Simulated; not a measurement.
# CoCl2, a composed functional: a self-consistent calculation at fixed positions

Program: an electronic-structure code (development build), plane waves with its own PAW datasets. The cell matches entry 9009126 of the Crystallography Open Database, at 0.965 times its volume per atom.

## Input

Lengths are in Å, energies in eV and positions fractional. Keys for the starting density, mixing and convergence are left out.

```yaml
crystal:
  lattice:
    - [1.750972, 1.01091953, 5.7410538]
    - [-1.750972, 1.01091953, 5.7410538]
    - [0.0, -2.02184895, 5.7410538]
  atoms:
    - { symbol: Co, position: [0.0, 0.0, 0.0], spin: 3.0 }
    - { symbol: Cl, position: [0.25, 0.25, 0.25] }
    - { symbol: Cl, position: [0.75, 0.75, 0.75] }
kpoints:
  mp_grid: { grid: [4, 4, 4], shift: [0, 0, 0] }
magnetization:
  spin_polarized: true
scf:
  occupations: { method: cold, width: 0.1405 }
hamiltonian:
  pseudopotentials: { kind: paw }
  xc:
    exchange: pbe
    correlation: pbe
    exx: { coeff: 0.396, omega: 0.204 }
basis:
  ecutwfc: 420
```

## Result

The hybrid ran on the mesh above. Its free energy and density were then corrected to a 6×6×6 mesh, by adding the change that a PBE run showed between the two meshes.

- Free energy: -7289.0323 eV per cell, -2429.6774 eV per atom (its zero depends on the PAW datasets)
- Valence electrons: 31
- k-points at the start of the run: 13
- Spin: collinear
- Total spin moment of the cell: about 3.0 μB

Electrons near each atom are the smooth valence density's integral over a sphere (radii in Å: Co 1.39, Cl 1.28). The spheres may overlap, only waves up to 11 Å⁻¹ are summed, and the values aren't ionic charges. The spin moments are the program's own, from other spheres that don't overlap.

| Atom | Electrons | Spin moment, μB |
|---|---|---|
| Co 1 | 15.99 | 2.76 |
| Cl 2 | 6.29 | 0.09 |
| Cl 3 | 6.29 | 0.09 |

Long-wave Fourier components of the smooth valence density, as its integral over the cell times exp(-iG·r), in electrons:

| h k l | d, Å | Re | Im |
|---|---|---|---|
| 1 1 1 | 5.741 | 15.2 | 0.00 |
| 0 0 1 | 2.987 | 12.3 | 0.00 |
| 0 1 0 | 2.987 | 12.3 | 0.00 |
| 1 0 0 | 2.987 | 12.3 | 0.00 |
| 2 2 2 | 2.870 | 5.60 | 0.00 |
| 1 1 0 | 2.861 | 5.54 | 0.00 |
| 0 1 1 | 2.861 | 5.54 | 0.00 |
| 1 0 1 | 2.861 | 5.54 | 0.00 |
| 1 2 1 | 2.479 | 16.2 | 0.00 |
| 1 1 2 | 2.479 | 16.2 | 0.00 |
| 2 1 1 | 2.479 | 16.2 | 0.00 |
| 2 2 1 | 2.276 | 10.5 | 0.00 |
| 1 2 2 | 2.276 | 10.5 | 0.00 |
| 2 1 2 | 2.276 | 10.5 | 0.00 |

This state isn't known to be the ground state.
